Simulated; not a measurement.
# Br8C4H4, r2SCAN: a self-consistent calculation at fixed positions

Program: an electronic-structure code (development build), plane waves with its own PAW datasets. The cell is a known structure type with other elements put in, at an estimated volume. It was generated, and needn't be a real material.

## Input

Lengths are in Å, energies in eV and positions fractional. Keys for the starting density, mixing and convergence are left out.

```yaml
crystal:
  lattice:
    - [7.403071, 0.0, 0.0]
    - [0.0, 8.263241, 0.0]
    - [-3.313606, 0.0, 6.740083]
  atoms:
    - { symbol: Br, position: [0.32079, 0.60565, 0.17714] }
    - { symbol: Br, position: [0.67921, 0.10565, 0.32286] }
    - { symbol: Br, position: [0.67921, 0.39435, 0.82286] }
    - { symbol: Br, position: [0.32079, 0.89435, 0.67714] }
    - { symbol: Br, position: [0.16772, 0.39277, 0.79527] }
    - { symbol: Br, position: [0.83228, 0.89277, 0.70473] }
    - { symbol: Br, position: [0.83228, 0.60723, 0.20473] }
    - { symbol: Br, position: [0.16772, 0.10723, 0.29527] }
    - { symbol: C, position: [0.3557, 0.50327, 0.0006] }
    - { symbol: C, position: [0.6443, 0.00327, 0.4994] }
    - { symbol: C, position: [0.6443, 0.49673, 0.9994] }
    - { symbol: C, position: [0.3557, 0.99673, 0.5006] }
    - { symbol: H, position: [0.005, 0.4, 0.807] }
    - { symbol: H, position: [0.995, 0.9, 0.693] }
    - { symbol: H, position: [0.995, 0.6, 0.193] }
    - { symbol: H, position: [0.005, 0.1, 0.307] }
kpoints:
  mp_grid: { grid: [3, 2, 3], shift: [0.0, 0.5, 0.0] }
magnetization:
  spin_polarized: false
scf:
  occupations: { method: fermi_dirac }
  lower_state_search: "off"
hamiltonian:
  pseudopotentials: { kind: paw }
  xc: r2scan
basis:
  ecutwfc: 500
```

## Result

- Free energy: -23383.7691 eV per cell, -1461.4856 eV per atom (its zero depends on the PAW datasets)
- Energy extrapolated to zero smearing: -23383.6151 eV per cell
- Valence electrons: 76
- k-points at the start of the run: 5
- Spin: not polarised

Electrons near each atom are the smooth valence density's integral over a sphere (radii in Å: Br 1.40, C 1.06, H 0.66). The spheres may overlap, only waves up to 11 Å⁻¹ are summed, and the values aren't ionic charges.

| Atom | Electrons |
|---|---|
| Br 1 | 6.54 |
| Br 2 | 6.54 |
| Br 3 | 6.54 |
| Br 4 | 6.54 |
| Br 5 | 6.69 |
| Br 6 | 6.69 |
| Br 7 | 6.69 |
| Br 8 | 6.69 |
| C 9 | 4.07 |
| C 10 | 4.07 |
| C 11 | 4.07 |
| C 12 | 4.07 |
| H 13 | 0.90 |
| H 14 | 0.90 |
| H 15 | 0.90 |
| H 16 | 0.90 |

Long-wave Fourier components of the smooth valence density, as its integral over the cell times exp(-iG·r), in electrons:

| h k l | d, Å | Re | Im |
|---|---|---|---|
| 1 0 0 | 6.644 | -4.41 | 0.00 |
| 0 1 1 | 5.223 | -25.9 | 0.00 |
| 0 1 -1 | 5.223 | -25.9 | 0.00 |
| 1 1 0 | 5.178 | 0.81 | 0.00 |
| 1 -1 0 | 5.178 | -0.81 | 0.00 |
| 1 1 -1 | 5.025 | 8.33 | 0.00 |
| 1 -1 -1 | 5.025 | 8.33 | 0.00 |
| 0 2 0 | 4.132 | 20.7 | 0.00 |
| 1 0 -2 | 3.745 | -7.53 | 0.00 |
| 1 1 1 | 3.557 | 6.86 | 0.00 |
| 1 -1 1 | 3.557 | 6.86 | 0.00 |
| 0 2 1 | 3.522 | -27.6 | 0.00 |
| 0 2 -1 | 3.522 | 27.6 | 0.00 |
| 1 2 0 | 3.509 | -5.82 | 0.00 |

This state isn't known to be the ground state.
